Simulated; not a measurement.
# Cl16Ba8, revPBE: a self-consistent calculation at fixed positions

Program: an electronic-structure code (development build), plane waves with its own PAW datasets. The cell is disordered. It was generated, and needn't be a real material.

## Input

Lengths are in Å, energies in eV and positions fractional. Keys for the starting density, mixing and convergence are left out.

```yaml
crystal:
  lattice:
    - [9.863366, 0.69173, 0.039492]
    - [-0.765432, 8.424708, -0.028773]
    - [-0.656072, -0.065252, 8.547356]
  atoms:
    - { symbol: Cl, position: [0.044105, 0.665846, 0.201063] }
    - { symbol: Cl, position: [0.366844, 0.638457, 0.362561] }
    - { symbol: Cl, position: [0.257313, 0.848686, 0.698311] }
    - { symbol: Cl, position: [0.712323, 0.567116, 0.047719] }
    - { symbol: Cl, position: [0.884317, 0.434956, 0.225184] }
    - { symbol: Cl, position: [0.666811, 0.319675, 0.315132] }
    - { symbol: Cl, position: [0.196735, 0.284715, 0.532611] }
    - { symbol: Cl, position: [0.533163, 0.421333, 0.541876] }
    - { symbol: Ba, position: [0.852818, 0.384498, 0.628327] }
    - { symbol: Ba, position: [0.10266, 0.208886, 0.935752] }
    - { symbol: Ba, position: [0.684254, 0.715919, 0.384827] }
    - { symbol: Ba, position: [0.831907, 0.875281, 0.902224] }
    - { symbol: Ba, position: [0.544121, 0.054717, 0.637432] }
    - { symbol: Ba, position: [0.929035, 0.071083, 0.314862] }
    - { symbol: Ba, position: [0.307486, 0.997252, 0.269501] }
    - { symbol: Ba, position: [0.480631, 0.313547, 0.996613] }
    - { symbol: Cl, position: [0.202289, 0.751467, 0.000214] }
    - { symbol: Cl, position: [0.42144, 0.901307, 0.942048] }
    - { symbol: Cl, position: [0.237704, 0.494386, 0.1462] }
    - { symbol: Cl, position: [0.100966, 0.780601, 0.465023] }
    - { symbol: Cl, position: [0.446208, 0.606879, 0.757845] }
    - { symbol: Cl, position: [0.944118, 0.530195, 0.963216] }
    - { symbol: Cl, position: [0.61738, 0.033584, 0.197036] }
    - { symbol: Cl, position: [0.100425, 0.615159, 0.760358] }
kpoints:
  mp_grid: { grid: [2, 2, 2], shift: [0.5, 0.0, 0.0] }
magnetization:
  spin_polarized: false
scf:
  occupations: { method: gaussian, width: 0.0972 }
  lower_state_search: "off"
hamiltonian:
  pseudopotentials: { kind: paw }
  xc: revpbe
basis:
  ecutwfc: 420
```

## Result

- Free energy: -64982.5486 eV per cell, -2707.6062 eV per atom (its zero depends on the PAW datasets)
- Energy extrapolated to zero smearing: -64982.5213 eV per cell
- Valence electrons: 192
- k-points at the start of the run: 4
- Spin: not polarised

Electrons near each atom are the smooth valence density's integral over a sphere (radii in Å: Cl 1.28, Ba 1.40). The spheres may overlap, only waves up to 11 Å⁻¹ are summed, and the values aren't ionic charges.

| Atom | Electrons |
|---|---|
| Cl 1 | 6.22 |
| Cl 2 | 6.21 |
| Cl 3 | 6.15 |
| Cl 4 | 6.32 |
| Cl 5 | 6.29 |
| Cl 6 | 6.29 |
| Cl 7 | 6.15 |
| Cl 8 | 6.22 |
| Ba 9 | 7.35 |
| Ba 10 | 7.35 |
| Ba 11 | 7.33 |
| Ba 12 | 7.33 |
| Ba 13 | 7.35 |
| Ba 14 | 7.37 |
| Ba 15 | 7.35 |
| Ba 16 | 7.33 |
| Cl 17 | 6.25 |
| Cl 18 | 6.20 |
| Cl 19 | 6.26 |
| Cl 20 | 6.14 |
| Cl 21 | 6.18 |
| Cl 22 | 6.32 |
| Cl 23 | 6.27 |
| Cl 24 | 6.23 |

Long-wave Fourier components of the smooth valence density, as the integral over the cell of the density times exp(-iG·r), in electrons:

| h k l | d, Å | Re | Im |
|---|---|---|---|
| 1 0 0 | 9.859 | 0.46 | -6.87 |
| 0 0 1 | 8.550 | 7.99 | -12.9 |
| 0 1 0 | 8.457 | -14.9 | 11.6 |
| 1 0 -1 | 6.706 | -1.43 | -0.10 |
| 1 -1 0 | 6.487 | -22.7 | -10.8 |
| 1 1 0 | 6.354 | 4.54 | -0.83 |
| 1 0 1 | 6.238 | 16.8 | -6.33 |
| 0 1 -1 | 6.029 | 0.41 | 6.45 |
| 0 1 1 | 5.996 | -5.51 | 5.97 |
| 1 -1 -1 | 5.280 | -0.39 | -1.32 |
| 1 1 -1 | 5.230 | -15.1 | 6.77 |
| 1 -1 1 | 5.062 | -6.64 | -2.43 |
| 1 1 1 | 4.979 | -11.9 | 2.09 |
| 2 0 0 | 4.930 | 0.83 | -4.59 |

This state isn't known to be the ground state.
